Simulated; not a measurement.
# Co8Cl16Pt, a composed functional: a self-consistent calculation at fixed positions

Program: an electronic-structure code (development build), plane waves with its own PAW datasets. The cell is a crystal's, with a point defect. It was generated, and needn't be a real material.

## Input

Lengths are in Å, energies in eV and positions fractional. Keys for the starting density, mixing and convergence are left out.

```yaml
crystal:
  lattice:
    - [1.885303, -6.551596, -0.019012]
    - [0.079998, 3.578293, -6.101853]
    - [12.051724, 0.197004, -0.042472]
  atoms:
    - { symbol: Co, position: [0.992692, 0.986388, 0.01331] }
    - { symbol: Co, position: [0.011089, 0.024014, 0.499715] }
    - { symbol: Co, position: [0.990758, 0.509061, 0.999389] }
    - { symbol: Co, position: [0.000852, 0.503483, 0.498071] }
    - { symbol: Co, position: [0.509028, 0.007009, 0.010637] }
    - { symbol: Co, position: [0.500027, 0.991499, 0.507666] }
    - { symbol: Co, position: [0.510883, 0.518716, 0.002508] }
    - { symbol: Co, position: [0.490193, 0.492965, 0.492152] }
    - { symbol: Cl, position: [0.256819, 0.374465, 0.382462] }
    - { symbol: Cl, position: [0.250215, 0.376953, 0.872388] }
    - { symbol: Cl, position: [0.265872, 0.889373, 0.380795] }
    - { symbol: Cl, position: [0.252778, 0.868816, 0.872893] }
    - { symbol: Cl, position: [0.755204, 0.384228, 0.373058] }
    - { symbol: Cl, position: [0.746411, 0.388675, 0.874148] }
    - { symbol: Cl, position: [0.751782, 0.87504, 0.3623] }
    - { symbol: Cl, position: [0.768634, 0.88245, 0.871002] }
    - { symbol: Cl, position: [0.257782, 0.115768, 0.118329] }
    - { symbol: Cl, position: [0.22969, 0.099406, 0.621183] }
    - { symbol: Cl, position: [0.265988, 0.650421, 0.130506] }
    - { symbol: Cl, position: [0.25151, 0.627431, 0.62344] }
    - { symbol: Cl, position: [0.743203, 0.103977, 0.126881] }
    - { symbol: Cl, position: [0.751732, 0.124101, 0.62742] }
    - { symbol: Cl, position: [0.732617, 0.61382, 0.123535] }
    - { symbol: Cl, position: [0.757795, 0.640498, 0.626564] }
    - { symbol: Pt, position: [0.466069, 0.225932, 0.769709] }
kpoints:
  mp_grid: { grid: [3, 3, 2], shift: [0.0, 0.0, 0.0] }
magnetization:
  spin_polarized: false
scf:
  occupations: { method: fermi_dirac, width: 0.0676 }
  lower_state_search: "off"
hamiltonian:
  pseudopotentials: { kind: paw }
  xc:
    exchange: { pbe: { weight: 1.0, kappa: 0.533, mu: 0.165 } }
    correlation: { pbe: { weight: 1.0, beta: 0.0793 } }
basis:
  ecutwfc: 420
```

## Result

- Free energy: -70247.9152 eV per cell, -2809.9166 eV per atom (its zero depends on the PAW datasets)
- Energy extrapolated to zero smearing: -70247.5547 eV per cell
- Valence electrons: 266
- k-points at the start of the run: 10
- Spin: not polarised

Electrons near each atom are the smooth valence density's integral over a sphere (radii in Å: Co 1.39, Cl 1.28, Pt 1.40). The spheres may overlap, only waves up to 11 Å⁻¹ are summed, and the values aren't ionic charges.

| Atom | Electrons |
|---|---|
| Co 1 | 16.33 |
| Co 2 | 16.42 |
| Co 3 | 16.23 |
| Co 4 | 16.24 |
| Co 5 | 16.40 |
| Co 6 | 16.32 |
| Co 7 | 16.33 |
| Co 8 | 16.32 |
| Cl 9 | 6.23 |
| Cl 10 | 6.25 |
| Cl 11 | 6.16 |
| Cl 12 | 6.27 |
| Cl 13 | 6.14 |
| Cl 14 | 6.25 |
| Cl 15 | 6.11 |
| Cl 16 | 6.14 |
| Cl 17 | 6.19 |
| Cl 18 | 6.24 |
| Cl 19 | 6.14 |
| Cl 20 | 6.17 |
| Cl 21 | 6.18 |
| Cl 22 | 6.20 |
| Cl 23 | 6.21 |
| Cl 24 | 6.14 |
| Pt 25 | 16.98 |

Long-wave Fourier components of the smooth valence density, as its integral over the cell times exp(-iG·r), in electrons:

| h k l | d, Å | Re | Im |
|---|---|---|---|
| 0 0 1 | 11.457 | 1.82 | 14.4 |
| 0 1 0 | 6.108 | 4.35 | -11.3 |
| 1 -1 0 | 5.901 | 1.74 | -15.6 |
| 1 0 1 | 5.867 | 0.75 | -6.46 |
| 0 1 1 | 5.830 | 15.6 | 4.99 |
| 0 0 2 | 5.729 | 107 | -0.77 |
| 1 0 0 | 5.684 | -15.8 | -1.75 |
| 1 -1 1 | 5.606 | 15.8 | -6.18 |
| 0 1 -1 | 5.037 | -14.0 | 2.26 |
| 1 -1 -1 | 4.947 | -14.2 | -5.08 |
| 1 0 2 | 4.857 | 14.9 | -0.74 |
| 0 1 2 | 4.599 | 2.91 | 4.99 |
| 1 0 -1 | 4.561 | -6.37 | 17.3 |
| 1 -1 2 | 4.466 | 3.48 | 15.2 |

This state isn't known to be the ground state.
